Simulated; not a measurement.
# Ti2Sn2O6, a composed functional: a self-consistent calculation at fixed positions

Program: an electronic-structure code (development build), plane waves with its own PAW datasets. The cell is a known structure type with other elements put in, at an estimated volume. It was generated, and needn't be a real material.

## Input

Lengths are in Å, energies in eV and positions fractional. Keys for the starting density, mixing and convergence are left out.

```yaml
crystal:
  lattice:
    - [2.57759077, 4.46451761, 0.0]
    - [-2.57759077, 4.46451761, 0.0]
    - [-2.57759077, 1.48816885, 4.78296448]
  atoms:
    - { symbol: Ti, position: [0.359, 0.282, 0.077] }
    - { symbol: Ti, position: [0.641, 0.718, 0.923] }
    - { symbol: Sn, position: [0.15363, 0.69274, 0.46089] }
    - { symbol: Sn, position: [0.84637, 0.30726, 0.53911] }
    - { symbol: O, position: [0.5606, 0.2231, 0.7308] }
    - { symbol: O, position: [0.2163, 0.8298, 0.7308] }
    - { symbol: O, position: [0.9539, 0.4855, 0.7308] }
    - { symbol: O, position: [0.4394, 0.7769, 0.2692] }
    - { symbol: O, position: [0.7837, 0.1702, 0.2692] }
    - { symbol: O, position: [0.0461, 0.5145, 0.2692] }
kpoints:
  mp_grid: { grid: [4, 5, 4], shift: [0.0, 0.0, 0.0] }
magnetization:
  spin_polarized: false
scf:
  occupations: { method: tetrahedron }
  lower_state_search: "off"
hamiltonian:
  pseudopotentials: { kind: paw }
  xc: { exchange: slater, correlation: vwn5 }
basis:
  ecutwfc: 420
```

## Result

- Free energy: -19995.1961 eV per cell, -1999.5196 eV per atom (its zero depends on the PAW datasets)
- Valence electrons: 88
- k-points at the start of the run: 42
- Spin: not polarised

Electrons near each atom are the smooth valence density's integral over a sphere (radii in Å: Ti 1.40, Sn 1.40, O 0.95). The spheres may overlap, only waves up to 11 Å⁻¹ are summed, and the values aren't ionic charges.

| Atom | Electrons |
|---|---|
| Ti 1 | 11.12 |
| Ti 2 | 11.12 |
| Sn 3 | 13.47 |
| Sn 4 | 13.47 |
| O 5 | 5.81 |
| O 6 | 5.81 |
| O 7 | 5.81 |
| O 8 | 5.81 |
| O 9 | 5.81 |
| O 10 | 5.81 |

Long-wave Fourier components of the smooth valence density, as its integral over the cell times exp(-iG·r), in electrons:

| h k l | d, Å | Re | Im |
|---|---|---|---|
| 0 0 1 | 4.783 | -7.90 | 0.00 |
| 1 0 0 | 4.263 | 2.63 | 0.00 |
| 0 1 1 | 4.263 | 2.63 | 0.00 |
| 1 1 0 | 4.263 | 2.63 | 0.00 |
| 1 1 1 | 3.791 | -13.6 | 0.00 |
| 0 1 0 | 3.791 | -13.6 | 0.00 |
| 1 0 -1 | 3.791 | -13.6 | 0.00 |
| 1 0 1 | 2.796 | -21.7 | 0.00 |
| 0 1 2 | 2.796 | -21.7 | 0.00 |
| 1 1 -1 | 2.796 | -21.7 | 0.00 |
| 2 1 0 | 2.578 | 15.6 | 0.00 |
| 1 2 1 | 2.578 | 15.6 | 0.00 |
| 1 -1 -1 | 2.578 | 15.6 | 0.00 |
| 0 1 -1 | 2.414 | 3.70 | 0.00 |

This state isn't known to be the ground state.
